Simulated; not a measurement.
# O6Ba2SbBi, PBE: a self-consistent calculation at fixed positions

Program: an electronic-structure code (development build), plane waves with its own PAW datasets. The cell is disordered. It was generated, and needn't be a real material.

## Input

Lengths are in Å, energies in eV and positions fractional. Keys for the starting density, mixing and convergence are left out.

```yaml
crystal:
  lattice:
    - [5.156741, -0.958425, -1.39332]
    - [-0.255864, 5.393284, -0.026153]
    - [0.362269, 1.361808, 5.609401]
  atoms:
    - { symbol: O, position: [0.840274, 0.918181, 0.421106] }
    - { symbol: O, position: [0.743396, 0.816085, 0.925183] }
    - { symbol: O, position: [0.990825, 0.847356, 0.737907] }
    - { symbol: O, position: [0.818748, 0.093895, 0.71405] }
    - { symbol: O, position: [0.933254, 0.780693, 0.214795] }
    - { symbol: O, position: [0.494571, 0.860912, 0.048836] }
    - { symbol: Ba, position: [0.3405, 0.052257, 0.454419] }
    - { symbol: Ba, position: [0.809555, 0.325478, 0.076218] }
    - { symbol: Sb, position: [0.597318, 0.580324, 0.562539] }
    - { symbol: Bi, position: [0.076538, 0.467989, 0.598285] }
kpoints:
  mp_grid: { grid: [4, 4, 3], shift: [0.0, 0.5, 0.5] }
magnetization:
  spin_polarized: false
scf:
  occupations: { method: fermi_dirac }
  lower_state_search: "off"
hamiltonian:
  pseudopotentials: { kind: paw }
  xc: pbe
basis:
  ecutwfc: 420
```

## Result

- Free energy: -34166.3106 eV per cell, -3416.6311 eV per atom (its zero depends on the PAW datasets)
- Energy extrapolated to zero smearing: -34166.2267 eV per cell
- Valence electrons: 86
- k-points at the start of the run: 24
- Spin: not polarised

Electrons near each atom are the smooth valence density's integral over a sphere (radii in Å: O 0.95, Ba 1.40, Sb 1.40, Bi 1.40). The spheres may overlap, only waves up to 11 Å⁻¹ are summed, and the values aren't ionic charges.

| Atom | Electrons |
|---|---|
| O 1 | 5.56 |
| O 2 | 5.42 |
| O 3 | 5.49 |
| O 4 | 5.56 |
| O 5 | 5.49 |
| O 6 | 5.40 |
| Ba 7 | 7.55 |
| Ba 8 | 7.51 |
| Sb 9 | 13.36 |
| Bi 10 | 13.07 |

Long-wave Fourier components of the smooth valence density, as the integral over the cell of the density times exp(-iG·r), in electrons:

| h k l | d, Å | Re | Im |
|---|---|---|---|
| 0 0 1 | 5.529 | -17.0 | 10.3 |
| 1 0 0 | 5.197 | 9.03 | 19.2 |
| 0 1 0 | 5.175 | 0.10 | 14.1 |
| 1 0 -1 | 4.208 | -0.33 | 2.52 |
| 0 1 1 | 4.187 | 10.6 | -4.67 |
| 1 -1 0 | 4.042 | 6.78 | 4.89 |
| 1 -1 -1 | 3.845 | -1.13 | -0.77 |
| 1 0 1 | 3.471 | -3.91 | 9.23 |
| 0 1 -1 | 3.470 | 8.99 | 6.90 |
| 1 1 0 | 3.380 | -5.94 | 1.42 |
| 1 1 -1 | 2.887 | 0.66 | -2.98 |
| 1 -1 1 | 2.884 | -13.8 | 2.89 |
| 1 1 1 | 2.881 | -1.93 | 2.30 |
| 0 0 2 | 2.764 | 8.81 | -13.0 |

This state isn't known to be the ground state.
